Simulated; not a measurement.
# Nb6Mn6Si6, a composed functional: a self-consistent calculation at fixed positions

Program: an electronic-structure code (development build), plane waves with its own PAW datasets. The cell is strained, with displaced atoms. It was generated, and needn't be a real material.

## Input

Lengths are in Å, energies in eV and positions fractional. Keys for the starting density, mixing and convergence are left out.

```yaml
crystal:
  lattice:
    - [6.513838, -0.003567, -0.0044]
    - [-3.262445, 5.648087, 3.618729]
    - [-0.004874, -0.004613, 7.240271]
  atoms:
    - { symbol: Nb, position: [0.59848, 0.004187, 0.247942] }
    - { symbol: Nb, position: [0.580629, 0.98683, 0.750341] }
    - { symbol: Nb, position: [0.396038, 0.402347, 0.04484] }
    - { symbol: Nb, position: [0.410266, 0.407045, 0.551937] }
    - { symbol: Nb, position: [0.003572, 0.585289, 0.452205] }
    - { symbol: Nb, position: [0.989598, 0.592414, 0.947832] }
    - { symbol: Mn, position: [0.228118, 0.991059, 0.008154] }
    - { symbol: Mn, position: [0.245304, 0.99009, 0.498199] }
    - { symbol: Mn, position: [0.77104, 0.766896, 0.130575] }
    - { symbol: Mn, position: [0.760191, 0.753404, 0.627089] }
    - { symbol: Mn, position: [0.988512, 0.232363, 0.382036] }
    - { symbol: Mn, position: [0.002709, 0.242446, 0.875216] }
    - { symbol: Si, position: [0.328702, 0.666766, 0.17081] }
    - { symbol: Si, position: [0.335075, 0.664275, 0.678042] }
    - { symbol: Si, position: [0.678448, 0.335109, 0.332953] }
    - { symbol: Si, position: [0.66766, 0.33009, 0.827539] }
    - { symbol: Si, position: [0.000714, 0.992484, 0.250414] }
    - { symbol: Si, position: [0.999016, 0.996772, 0.756013] }
kpoints:
  mp_grid: { grid: [3, 3, 3], shift: [0.0, 0.0, 0.5] }
magnetization:
  spin_polarized: false
scf:
  occupations: { method: cold, width: 0.0106 }
  lower_state_search: "off"
hamiltonian:
  pseudopotentials: { kind: paw }
  xc: { exchange: rpbe, correlation: lyp }
basis:
  ecutwfc: 420
```

## Result

- Free energy: -54611.1663 eV per cell, -3033.9537 eV per atom (its zero depends on the PAW datasets)
- Energy extrapolated to zero smearing: -54611.1662 eV per cell
- Valence electrons: 192
- k-points at the start of the run: 14
- Spin: not polarised

Electrons near each atom are the smooth valence density's integral over a sphere (radii in Å: Nb 1.40, Mn 1.40, Si 1.40). The spheres may overlap, only waves up to 11 Å⁻¹ are summed, and the values aren't ionic charges.

| Atom | Electrons |
|---|---|
| Nb 1 | 11.31 |
| Nb 2 | 11.34 |
| Nb 3 | 11.30 |
| Nb 4 | 11.30 |
| Nb 5 | 11.36 |
| Nb 6 | 11.35 |
| Mn 7 | 14.90 |
| Mn 8 | 14.77 |
| Mn 9 | 14.88 |
| Mn 10 | 14.82 |
| Mn 11 | 14.80 |
| Mn 12 | 14.85 |
| Si 13 | 3.76 |
| Si 14 | 3.88 |
| Si 15 | 3.81 |
| Si 16 | 3.80 |
| Si 17 | 4.18 |
| Si 18 | 4.05 |

Long-wave Fourier components of the smooth valence density, as its integral over the cell times exp(-iG·r), in electrons:

| h k l | d, Å | Re | Im |
|---|---|---|---|
| 0 0 1 | 6.099 | -0.27 | 0.23 |
| 0 1 1 | 6.092 | 0.32 | -2.73 |
| 0 1 0 | 5.649 | 16.3 | 1.66 |
| 1 -1 0 | 5.646 | 14.5 | -0.54 |
| 1 0 0 | 5.640 | 17.8 | 0.45 |
| 1 -1 -1 | 4.846 | 2.82 | -1.00 |
| 1 0 1 | 4.839 | 2.64 | -2.49 |
| 1 -1 1 | 3.678 | 1.59 | 0.05 |
| 1 0 -1 | 3.678 | 0.94 | 0.29 |
| 1 -2 -1 | 3.678 | 2.99 | 1.59 |
| 1 1 1 | 3.672 | 1.60 | -0.19 |
| 0 1 2 | 3.620 | 23.9 | -3.18 |
| 0 1 -1 | 3.343 | 0.86 | 2.42 |
| 0 2 1 | 3.339 | -1.32 | 0.93 |

This state isn't known to be the ground state.
